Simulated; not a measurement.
# BaSb2O6, a composed functional: a self-consistent calculation at fixed positions

Program: an electronic-structure code (development build), plane waves with its own PAW datasets. The cell matches entry 2009658 of the Crystallography Open Database, at 0.990 times its volume per atom.

## Input

Lengths are in Å, energies in eV and positions fractional. Keys for the starting density, mixing and convergence are left out.

```yaml
crystal:
  lattice:
    - [2.64327, 4.578276, 0.0]
    - [-2.64327, 4.578276, 0.0]
    - [0.0, 0.0, 5.741672]
  atoms:
    - { symbol: Ba, position: [0.0, 0.0, 0.0] }
    - { symbol: Sb, position: [0.33333, 0.33334, 0.5] }
    - { symbol: Sb, position: [0.66667, 0.66666, 0.5] }
    - { symbol: O, position: [0.3875, 0.6125, 0.3159] }
    - { symbol: O, position: [0.0, 0.3875, 0.3159] }
    - { symbol: O, position: [0.6125, 0.0, 0.3159] }
    - { symbol: O, position: [0.0, 0.6125, 0.6841] }
    - { symbol: O, position: [0.6125, 0.3875, 0.6841] }
    - { symbol: O, position: [0.3875, 0.0, 0.6841] }
kpoints:
  mp_grid: { grid: [4, 4, 3], shift: [0.0, 0.0, 0.0] }
magnetization:
  spin_polarized: false
scf:
  occupations: { method: fermi_dirac, width: 0.0156 }
  lower_state_search: "off"
hamiltonian:
  pseudopotentials: { kind: paw }
  xc:
    exchange: { pbe: { weight: 1.0, kappa: 1.036, mu: 0.2154 } }
    correlation: pbesol
basis:
  ecutwfc: 420
```

## Result

- Free energy: -22365.2237 eV per cell, -2485.0249 eV per atom (its zero depends on the PAW datasets)
- Energy extrapolated to zero smearing: -22365.2237 eV per cell
- Valence electrons: 76
- k-points at the start of the run: 9
- Spin: not polarised

Electrons near each atom are the smooth valence density's integral over a sphere (radii in Å: Ba 1.40, Sb 1.40, O 0.95). The spheres may overlap, only waves up to 11 Å⁻¹ are summed, and the values aren't ionic charges.

| Atom | Electrons |
|---|---|
| Ba 1 | 7.33 |
| Sb 2 | 14.30 |
| Sb 3 | 14.30 |
| O 4 | 5.83 |
| O 5 | 5.83 |
| O 6 | 5.83 |
| O 7 | 5.83 |
| O 8 | 5.83 |
| O 9 | 5.83 |

Long-wave Fourier components of the smooth valence density, as its integral over the cell times exp(-iG·r), in electrons:

| h k l | d, Å | Re | Im |
|---|---|---|---|
| 0 0 1 | 5.742 | -31.3 | 0.00 |
| 0 1 0 | 4.578 | -10.9 | 0.00 |
| 1 0 0 | 4.578 | -10.9 | 0.00 |
| 1 1 0 | 4.578 | -10.9 | 0.00 |
| 1 0 1 | 3.580 | 16.5 | 0.00 |
| 1 0 -1 | 3.580 | 16.5 | 0.00 |
| 0 1 1 | 3.580 | 16.5 | 0.00 |
| 0 1 -1 | 3.580 | 16.5 | 0.00 |
| 1 1 1 | 3.580 | 16.5 | 0.00 |
| 1 1 -1 | 3.580 | 16.5 | 0.00 |
| 0 0 2 | 2.871 | 2.16 | 0.00 |
| 1 2 0 | 2.643 | 7.01 | 0.00 |
| 1 -1 0 | 2.643 | 7.01 | 0.00 |
| 2 1 0 | 2.643 | 7.01 | 0.00 |

This state isn't known to be the ground state.
